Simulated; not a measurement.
# SnMn3N, a composed functional: a self-consistent calculation at fixed positions

Program: an electronic-structure code (development build), plane waves with its own PAW datasets. The cell matches entry 1009050 of the Crystallography Open Database, at 0.979 times its volume per atom.

## Input

Lengths are in Å, energies in eV and positions fractional. Keys for the starting density, mixing and convergence are left out.

```yaml
crystal:
  lattice:
    - [4.030811, 0.0, 0.0]
    - [0.0, 4.030811, 0.0]
    - [0.0, 0.0, 4.030811]
  atoms:
    - { symbol: Sn, position: [0.0, 0.0, 0.0], spin: 0.0 }
    - { symbol: Mn, position: [0.0, 0.5, 0.5], spin: 4.5 }
    - { symbol: Mn, position: [0.5, 0.0, 0.5], spin: 4.5 }
    - { symbol: Mn, position: [0.5, 0.5, 0.0], spin: 4.5 }
    - { symbol: "N", position: [0.5, 0.5, 0.5], spin: 0.0 }
kpoints:
  mp_grid: { grid: [5, 5, 5], shift: [0, 0, 0] }
magnetization:
  spin_polarized: true
scf:
  occupations: { method: fermi_dirac }
hamiltonian:
  pseudopotentials: { kind: paw }
  xc:
    exchange: pbe
    correlation: pbe
    exx: { coeff: 0.397, omega: 0.252 }
basis:
  ecutwfc: 420
```

## Result

- Free energy: -18109.4447 eV per cell, -3621.8889 eV per atom (its zero depends on the PAW datasets)
- Energy extrapolated to zero smearing: -18109.4227 eV per cell
- Valence electrons: 64
- k-points at the start of the run: 10
- Spin: collinear
- Total spin moment of the cell: about 4.2 μB

Electrons near each atom are the smooth valence density's integral over a sphere (radii in Å: Sn 1.40, Mn 1.40, N 1.02). The spheres may overlap, only waves up to 11 Å⁻¹ are summed, and the values aren't ionic charges. The spin moments are the program's own, from other spheres that don't overlap.

| Atom | Electrons | Spin moment, μB |
|---|---|---|
| Sn 1 | 12.64 | -0.07 |
| Mn 2 | 14.66 | -3.69 |
| Mn 3 | 14.63 | 3.73 |
| Mn 4 | 14.63 | 3.73 |
| N 5 | 5.17 | -0.02 |

Long-wave Fourier components of the smooth valence density, as its integral over the cell times exp(-iG·r), in electrons:

| h k l | d, Å | Re | Im |
|---|---|---|---|
| 0 0 1 | 4.031 | -5.91 | 0.00 |
| 0 1 0 | 4.031 | -5.91 | 0.00 |
| 1 0 0 | 4.031 | -5.82 | 0.00 |
| 0 1 1 | 2.850 | 1.09 | 0.00 |
| 0 1 -1 | 2.850 | 1.09 | 0.00 |
| 1 0 1 | 2.850 | 1.10 | 0.00 |
| 1 0 -1 | 2.850 | 1.10 | 0.00 |
| 1 1 0 | 2.850 | 1.10 | 0.00 |
| 1 -1 0 | 2.850 | 1.10 | 0.00 |
| 1 1 1 | 2.327 | 29.6 | 0.00 |
| 1 1 -1 | 2.327 | 29.6 | 0.00 |
| 1 -1 1 | 2.327 | 29.6 | 0.00 |
| 1 -1 -1 | 2.327 | 29.6 | 0.00 |
| 0 0 2 | 2.015 | 30.2 | 0.00 |

This state isn't known to be the ground state.
